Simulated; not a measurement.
# O8Tb2V2, PBE: a self-consistent calculation at fixed positions

Program: an electronic-structure code (development build), plane waves with its own PAW datasets. The cell matches entry 1527823 of the Crystallography Open Database, at 1.030 times its volume per atom.

## Input

Lengths are in Å, energies in eV and positions fractional. Keys for the starting density, mixing and convergence are left out.

```yaml
crystal:
  lattice:
    - [-3.610033, 3.610033, 3.185917]
    - [3.610033, -3.610033, 3.185917]
    - [3.610033, 3.610033, -3.185917]
  atoms:
    - { symbol: O, position: [0.54, 0.35, 0.19] }
    - { symbol: O, position: [0.1, 0.41, 0.31] }
    - { symbol: O, position: [0.16, 0.35, 0.81] }
    - { symbol: O, position: [0.1, 0.79, 0.69] }
    - { symbol: O, position: [0.21, 0.9, 0.31] }
    - { symbol: O, position: [0.65, 0.46, 0.81] }
    - { symbol: O, position: [0.59, 0.9, 0.69] }
    - { symbol: O, position: [0.65, 0.84, 0.19] }
    - { symbol: Tb, position: [0.0, 0.0, 0.0] }
    - { symbol: Tb, position: [0.75, 0.25, 0.5] }
    - { symbol: V, position: [0.5, 0.5, 0.0] }
    - { symbol: V, position: [0.25, 0.75, 0.5] }
kpoints:
  mp_grid: { grid: [4, 4, 4], shift: [0.5, 0.5, 0.5] }
magnetization:
  spin_polarized: false
scf:
  occupations: { method: fermi_dirac }
  lower_state_search: "off"
hamiltonian:
  pseudopotentials: { kind: paw }
  xc: pbe
basis:
  ecutwfc: 420
```

## Result

- Free energy: -30255.2480 eV per cell, -2521.2707 eV per atom (its zero depends on the PAW datasets)
- Energy extrapolated to zero smearing: -30254.3691 eV per cell
- Valence electrons: 112
- k-points at the start of the run: 11
- Spin: not polarised

Electrons near each atom are the smooth valence density's integral over a sphere (radii in Å: O 0.95, Tb 1.40, V 1.40). The spheres may overlap, only waves up to 11 Å⁻¹ are summed, and the values aren't ionic charges.

| Atom | Electrons |
|---|---|
| O 1 | 5.75 |
| O 2 | 5.75 |
| O 3 | 5.75 |
| O 4 | 5.75 |
| O 5 | 5.75 |
| O 6 | 5.75 |
| O 7 | 5.75 |
| O 8 | 5.75 |
| Tb 9 | 16.74 |
| Tb 10 | 16.74 |
| V 11 | 15.44 |
| V 12 | 15.44 |

Long-wave Fourier components of the smooth valence density, as its integral over the cell times exp(-iG·r), in electrons:

| h k l | d, Å | Re | Im |
|---|---|---|---|
| 0 1 0 | 4.777 | 1.36 | -1.36 |
| 0 1 -1 | 4.777 | 1.36 | 1.36 |
| 1 0 0 | 4.777 | 1.36 | 1.36 |
| 1 0 -1 | 4.777 | 1.36 | -1.36 |
| 1 -1 1 | 3.610 | 49.7 | 0.00 |
| 1 -1 -1 | 3.610 | 49.7 | 0.00 |
| 0 1 1 | 2.880 | -2.65 | -2.65 |
| 0 1 -2 | 2.880 | -2.65 | 2.65 |
| 1 0 1 | 2.880 | -2.65 | 2.65 |
| 1 0 -2 | 2.880 | -2.65 | -2.65 |
| 1 -2 0 | 2.880 | -2.65 | 2.65 |
| 1 -2 1 | 2.880 | -2.65 | -2.65 |
| 2 -1 0 | 2.880 | -2.65 | 2.65 |
| 2 -1 -1 | 2.880 | -2.65 | -2.65 |

This state isn't known to be the ground state.
